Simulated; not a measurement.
# O2Co2, r2SCAN: a self-consistent calculation at fixed positions

Program: an electronic-structure code (development build), plane waves with its own PAW datasets. The cell is strained, with displaced atoms. It was generated, and needn't be a real material.

## Input

Lengths are in Å, energies in eV and positions fractional. Keys for the starting density, mixing and convergence are left out.

```yaml
crystal:
  lattice:
    - [-2.103367, -0.000852, 2.099472]
    - [2.102485, 0.00319, 2.098589]
    - [0.004042, 4.190725, 0.002337]
  atoms:
    - { symbol: O, position: [0.024609, 0.039299, 0.495972] }
    - { symbol: O, position: [0.493812, 0.479016, 0.995106] }
    - { symbol: Co, position: [0.008503, 0.030897, 0.01053] }
    - { symbol: Co, position: [0.499971, 0.499548, 0.497189] }
kpoints:
  mp_grid: { grid: [6, 6, 4], shift: [0.5, 0.0, 0.5] }
magnetization:
  spin_polarized: false
scf:
  occupations: { method: fermi_dirac }
  lower_state_search: "off"
hamiltonian:
  pseudopotentials: { kind: paw }
  xc: r2scan
basis:
  ecutwfc: 500
```

## Result

- Free energy: -11397.0056 eV per cell, -2849.2514 eV per atom (its zero depends on the PAW datasets)
- Energy extrapolated to zero smearing: -11396.9207 eV per cell
- Valence electrons: 46
- k-points at the start of the run: 72
- Spin: not polarised

Electrons near each atom are the smooth valence density's integral over a sphere (radii in Å: O 0.95, Co 1.39). The spheres may overlap, only waves up to 11 Å⁻¹ are summed, and the values aren't ionic charges.

| Atom | Electrons |
|---|---|
| O 1 | 5.69 |
| O 2 | 5.69 |
| Co 3 | 16.79 |
| Co 4 | 16.76 |

Long-wave Fourier components of the smooth valence density, as its integral over the cell times exp(-iG·r), in electrons:

| h k l | d, Å | Re | Im |
|---|---|---|---|
| 0 0 1 | 4.191 | -0.03 | -1.17 |
| 1 0 0 | 2.972 | -0.07 | -1.54 |
| 0 1 0 | 2.971 | -0.34 | -4.14 |
| 0 1 1 | 2.426 | 14.5 | -2.43 |
| 1 0 -1 | 2.425 | 14.8 | 0.60 |
| 1 0 1 | 2.424 | 14.7 | -0.91 |
| 0 1 -1 | 2.421 | 14.8 | -0.95 |
| 1 -1 0 | 2.103 | 26.3 | 1.38 |
| 1 1 0 | 2.099 | 25.8 | -3.13 |
| 0 0 2 | 2.095 | 26.3 | -0.62 |
| 1 -1 -1 | 1.881 | -0.21 | 1.56 |
| 1 -1 1 | 1.878 | -0.01 | 0.06 |
| 1 1 1 | 1.878 | -0.32 | -1.48 |
| 1 1 -1 | 1.876 | 0.07 | -0.02 |

This state isn't known to be the ground state.
